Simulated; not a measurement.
# Lu4Si4Mn4, BLYP with spin-orbit coupling: a self-consistent calculation at fixed positions

Program: an electronic-structure code (development build), plane waves with its own PAW datasets. The cell is strained, with displaced atoms. It was generated, and needn't be a real material.

## Input

Lengths are in Å, energies in eV and positions fractional. Keys for the starting density, mixing and convergence are left out.

```yaml
crystal:
  lattice:
    - [6.7824, 0.029654, -0.056289]
    - [0.017227, 3.957643, -0.020326]
    - [-0.064699, -0.040215, 7.828935]
  atoms:
    - { symbol: Lu, position: [0.057394, 0.251164, 0.668664] }
    - { symbol: Lu, position: [0.466484, 0.735818, 0.203862] }
    - { symbol: Lu, position: [0.503938, 0.272378, 0.867474] }
    - { symbol: Lu, position: [0.981576, 0.735333, 0.329099] }
    - { symbol: Si, position: [0.229494, 0.283276, 0.405184] }
    - { symbol: Si, position: [0.207835, 0.739562, 0.825908] }
    - { symbol: Si, position: [0.777552, 0.22687, 0.134734] }
    - { symbol: Si, position: [0.7621, 0.782694, 0.646531] }
    - { symbol: Mn, position: [0.12097, 0.205583, 0.074539] }
    - { symbol: Mn, position: [0.358287, 0.792678, 0.585014] }
    - { symbol: Mn, position: [0.601946, 0.245169, 0.410775] }
    - { symbol: Mn, position: [0.85493, 0.720203, 0.924013] }
kpoints:
  mp_grid: { grid: [3, 5, 3], shift: [0.5, 0.0, 0.0] }
magnetization:
  noncollinear: true
  spin_orbit: true
scf:
  occupations: { method: cold, width: 0.0146 }
hamiltonian:
  pseudopotentials: { kind: paw_fr }
  xc: blyp
basis:
  ecutwfc: 420
```

## Result

- Free energy: -77275.5484 eV per cell, -6439.6290 eV per atom (its zero depends on the PAW datasets)
- Energy extrapolated to zero smearing: -77275.5483 eV per cell
- Valence electrons: 176
- k-points at the start of the run: 23
- Spin: spinor wavefunctions, with every site's spin moment under 0.01 μB

Electrons near each atom are the smooth valence density's integral over a sphere (radii in Å: Lu 1.40, Si 1.40, Mn 1.40). The spheres may overlap, only waves up to 11 Å⁻¹ are summed, and the values aren't ionic charges.

| Atom | Electrons |
|---|---|
| Lu 1 | 23.37 |
| Lu 2 | 23.04 |
| Lu 3 | 22.97 |
| Lu 4 | 23.10 |
| Si 5 | 3.82 |
| Si 6 | 3.87 |
| Si 7 | 3.62 |
| Si 8 | 3.45 |
| Mn 9 | 14.44 |
| Mn 10 | 14.74 |
| Mn 11 | 14.48 |
| Mn 12 | 14.58 |

Long-wave Fourier components of the smooth valence density, as the integral over the cell of the density times exp(-iG·r), in electrons:

| h k l | d, Å | Re | Im |
|---|---|---|---|
| 0 0 1 | 7.828 | -0.22 | -4.19 |
| 1 0 0 | 6.782 | -0.30 | -10.7 |
| 1 0 -1 | 5.168 | -14.1 | 1.98 |
| 1 0 1 | 5.084 | -3.41 | 10.2 |
| 0 1 0 | 3.957 | -1.67 | -0.15 |
| 0 0 2 | 3.914 | -15.5 | 8.50 |
| 0 1 -1 | 3.546 | -40.8 | -6.69 |
| 0 1 1 | 3.517 | 34.4 | -6.23 |
| 1 1 0 | 3.431 | -4.27 | -2.39 |
| 1 0 -2 | 3.414 | 30.7 | 15.0 |
| 1 -1 0 | 3.405 | 6.57 | -7.19 |
| 2 0 0 | 3.391 | 59.7 | -1.97 |
| 1 0 2 | 3.366 | -32.3 | -6.21 |
| 1 1 -1 | 3.162 | -14.5 | 10.1 |

A later search on this cell and these settings reached a state 133 meV per atom lower, so the state above isn't the ground state.
